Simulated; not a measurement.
# Tm2IrC4, r2SCAN: a self-consistent calculation at fixed positions

Program: an electronic-structure code (development build), plane waves with its own PAW datasets. The cell is a crystal's, with a point defect. It was generated, and needn't be a real material.

## Input

Lengths are in Å, energies in eV and positions fractional. Keys for the starting density, mixing and convergence are left out.

```yaml
crystal:
  lattice:
    - [-0.032007, 4.782939, -0.009485]
    - [3.369064, -0.023774, 0.004192]
    - [1.660743, 2.392666, -6.556457]
  atoms:
    - { symbol: Tm, position: [0.495825, 0.00287, 0.998527] }
    - { symbol: Tm, position: [0.189317, 0.183151, 0.622032] }
    - { symbol: Ir, position: [0.012216, 0.509155, 0.997923] }
    - { symbol: C, position: [0.53762, 0.383743, 0.252576] }
    - { symbol: C, position: [0.209762, 0.374342, 0.261607] }
    - { symbol: C, position: [0.472342, 0.620949, 0.74077] }
    - { symbol: C, position: [0.784272, 0.610785, 0.750011] }
kpoints:
  mp_grid: { grid: [4, 6, 3], shift: [0.5, 0.5, 0.0] }
magnetization:
  spin_polarized: false
scf:
  occupations: { method: methfessel_paxton, width: 0.0242 }
  lower_state_search: standard
hamiltonian:
  pseudopotentials: { kind: paw }
  xc: r2scan
basis:
  ecutwfc: 500
```

## Result

- Free energy: -38796.0133 eV per cell, -5542.2876 eV per atom (its zero depends on the PAW datasets)
- Energy extrapolated to zero smearing: -38796.0130 eV per cell
- Valence electrons: 79
- k-points at the start of the run: 36
- Spin: not polarised

Electrons near each atom are the smooth valence density's integral over a sphere (radii in Å: Tm 1.40, Ir 1.40, C 1.06). The spheres may overlap, only waves up to 11 Å⁻¹ are summed, and the values aren't ionic charges.

| Atom | Electrons |
|---|---|
| Tm 1 | 21.17 |
| Tm 2 | 20.99 |
| Ir 3 | 15.92 |
| C 4 | 3.70 |
| C 5 | 3.71 |
| C 6 | 3.86 |
| C 7 | 3.87 |

Long-wave Fourier components of the smooth valence density, as its integral over the cell times exp(-iG·r), in electrons:

| h k l | d, Å | Re | Im |
|---|---|---|---|
| 0 0 1 | 6.554 | 20.3 | 14.8 |
| 1 0 1 | 4.499 | -3.19 | 16.0 |
| 1 0 0 | 4.487 | -3.31 | -18.7 |
| 0 0 2 | 3.277 | 17.8 | -15.6 |
| 0 1 0 | 3.265 | 5.15 | -14.8 |
| 0 1 1 | 3.261 | 4.92 | 15.7 |
| 1 0 2 | 3.232 | -16.8 | -7.74 |
| 1 0 -1 | 3.219 | -16.9 | 5.66 |
| 1 -1 0 | 2.772 | -4.53 | -1.16 |
| 1 1 1 | 2.736 | -4.39 | 1.38 |
| 0 1 -1 | 2.671 | -1.96 | 5.89 |
| 0 1 2 | 2.665 | -0.89 | -6.19 |
| 1 -1 1 | 2.557 | -32.3 | 9.29 |
| 1 -1 -1 | 2.549 | -33.4 | -9.79 |

This state isn't known to be the ground state.
